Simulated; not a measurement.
# Sr2MgO6Si2, PBE: a self-consistent calculation at fixed positions

Program: an electronic-structure code (development build), plane waves with its own PAW datasets. The cell is a known structure type with other elements put in, at an estimated volume. It was generated, and needn't be a real material.

## Input

Lengths are in Å, energies in eV and positions fractional. Keys for the starting density, mixing and convergence are left out.

```yaml
crystal:
  lattice:
    - [0.0, 5.40469, 0.0]
    - [4.739412, -2.702345, 0.0]
    - [3.07015, 0.0, -5.609837]
  atoms:
    - { symbol: Sr, position: [0.2895, 0.579, 0.183] }
    - { symbol: Sr, position: [0.7105, 0.421, 0.817] }
    - { symbol: Mg, position: [0.5, 0.0, 0.5] }
    - { symbol: O, position: [0.7427, 0.9546, 0.7681] }
    - { symbol: O, position: [0.7881, 0.0454, 0.2319] }
    - { symbol: O, position: [0.2573, 0.0454, 0.2319] }
    - { symbol: O, position: [0.2119, 0.9546, 0.7681] }
    - { symbol: O, position: [0.2305, 0.461, 0.666] }
    - { symbol: O, position: [0.7695, 0.539, 0.334] }
    - { symbol: Si, position: [0.065, 0.13, 0.738] }
    - { symbol: Si, position: [0.935, 0.87, 0.262] }
kpoints:
  mp_grid: { grid: [4, 4, 3], shift: [0.0, 0.5, 0.5] }
magnetization:
  spin_polarized: false
scf:
  occupations: { method: cold, width: 0.125 }
  lower_state_search: "off"
hamiltonian:
  pseudopotentials: { kind: paw }
  xc: pbe
basis:
  ecutwfc: 420
```

## Result

- Free energy: -13695.4521 eV per cell, -1245.0411 eV per atom (its zero depends on the PAW datasets)
- Energy extrapolated to zero smearing: -13695.4508 eV per cell
- Valence electrons: 74
- k-points at the start of the run: 16
- Spin: not polarised

Electrons near each atom are the smooth valence density's integral over a sphere (radii in Å: Sr 1.40, Mg 1.40, O 0.95, Si 1.40). The spheres may overlap, only waves up to 11 Å⁻¹ are summed, and the values aren't ionic charges.

| Atom | Electrons |
|---|---|
| Sr 1 | 8.04 |
| Sr 2 | 8.04 |
| Mg 3 | 9.19 |
| O 4 | 5.94 |
| O 5 | 5.94 |
| O 6 | 5.94 |
| O 7 | 5.94 |
| O 8 | 5.98 |
| O 9 | 5.98 |
| Si 10 | 9.13 |
| Si 11 | 9.13 |

Long-wave Fourier components of the smooth valence density, as its integral over the cell times exp(-iG·r), in electrons:

| h k l | d, Å | Re | Im |
|---|---|---|---|
| 0 0 1 | 5.610 | -6.01 | 0.00 |
| 0 1 1 | 4.543 | -0.36 | 0.00 |
| 1 0 0 | 4.532 | -4.03 | 0.00 |
| 1 -1 0 | 4.532 | -4.03 | 0.00 |
| 0 1 0 | 4.157 | 9.72 | 0.00 |
| 1 0 1 | 4.086 | 5.23 | 0.00 |
| 1 -1 -1 | 4.086 | 5.23 | 0.00 |
| 1 0 -1 | 3.146 | 5.70 | 0.00 |
| 1 -1 1 | 3.146 | 5.70 | 0.00 |
| 0 1 2 | 3.122 | -1.37 | 0.00 |
| 0 0 2 | 2.805 | -21.6 | 0.00 |
| 0 1 -1 | 2.765 | -5.52 | 0.00 |
| 1 1 1 | 2.727 | 10.1 | 0.00 |
| 1 -2 -1 | 2.727 | 10.1 | 0.00 |

This state isn't known to be the ground state.
